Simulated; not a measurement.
# SrO7Te2, r2SCAN: a self-consistent calculation at fixed positions

Program: an electronic-structure code (development build), plane waves with its own PAW datasets. The system is an isolated atom, molecule or cluster in a periodic box.

## Input

Lengths are in Å, energies in eV and positions fractional. Keys for the starting density, mixing and convergence are left out.

```yaml
crystal:
  lattice:
    - [11.488878, 0.0, 0.0]
    - [0.0, 12.584458, 0.0]
    - [0.0, 0.0, 14.152658]
  atoms:
    - { symbol: Sr, position: [0.483085697, 0.350639003, 0.505457668] }
    - { symbol: O, position: [0.398193743, 0.520655023, 0.429378315] }
    - { symbol: Te, position: [0.460979913, 0.503903881, 0.311786097] }
    - { symbol: O, position: [0.463029375, 0.355814974, 0.316492669] }
    - { symbol: O, position: [0.486844993, 0.649360997, 0.313667795] }
    - { symbol: O, position: [0.615924014, 0.497467286, 0.391144833] }
    - { symbol: O, position: [0.590112063, 0.518001023, 0.560268283] }
    - { symbol: Te, position: [0.518273155, 0.526616629, 0.680052396] }
    - { symbol: O, position: [0.501975606, 0.383198889, 0.688213903] }
    - { symbol: O, position: [0.384075986, 0.521485226, 0.609824731] }
kpoints:
  mp_grid: { grid: [1, 1, 1], shift: [0.0, 0.0, 0.0] }
magnetization:
  spin_polarized: false
scf:
  occupations: { method: fermi_dirac }
  lower_state_search: "off"
hamiltonian:
  pseudopotentials: { kind: paw }
  xc: r2scan
basis:
  ecutwfc: 500
```

## Result

- Free energy: -21509.3137 eV per cell, -2150.9314 eV per atom (its zero depends on the PAW datasets)
- Energy extrapolated to zero smearing: -21509.0808 eV per cell
- Valence electrons: 84
- k-points at the start of the run: 1
- Spin: not polarised

Electrons near each atom are the smooth valence density's integral over a sphere (radii in Å: Sr 1.40, O 0.95, Te 1.40). The spheres may overlap, only waves up to 11 Å⁻¹ are summed, and the values aren't ionic charges.

| Atom | Electrons |
|---|---|
| Sr 1 | 7.95 |
| O 2 | 5.65 |
| Te 3 | 14.96 |
| O 4 | 5.62 |
| O 5 | 5.53 |
| O 6 | 5.38 |
| O 7 | 5.60 |
| Te 8 | 14.98 |
| O 9 | 5.70 |
| O 10 | 5.61 |

Long-wave Fourier components of the smooth valence density, as its integral over the cell times exp(-iG·r), in electrons:

| h k l | d, Å | Re | Im |
|---|---|---|---|
| 0 0 1 | 14.153 | -49.0 | -5.84 |
| 0 1 0 | 12.585 | -71.3 | -5.99 |
| 1 0 0 | 11.489 | -75.0 | -5.01 |
| 0 1 1 | 9.404 | 43.5 | 8.19 |
| 0 1 -1 | 9.404 | 39.8 | 2.16 |
| 1 0 1 | 8.920 | 38.6 | 7.55 |
| 1 0 -1 | 8.920 | 46.8 | -2.58 |
| 1 1 0 | 8.485 | 62.2 | 9.85 |
| 1 -1 0 | 8.485 | 63.8 | -2.33 |
| 1 1 1 | 7.277 | -34.1 | -9.10 |
| 1 1 -1 | 7.277 | -36.5 | -4.97 |
| 1 -1 1 | 7.277 | -31.0 | 0.77 |
| 1 -1 -1 | 7.277 | -41.5 | 6.22 |
| 0 0 2 | 7.076 | -12.8 | 3.43 |

This state isn't known to be the ground state.
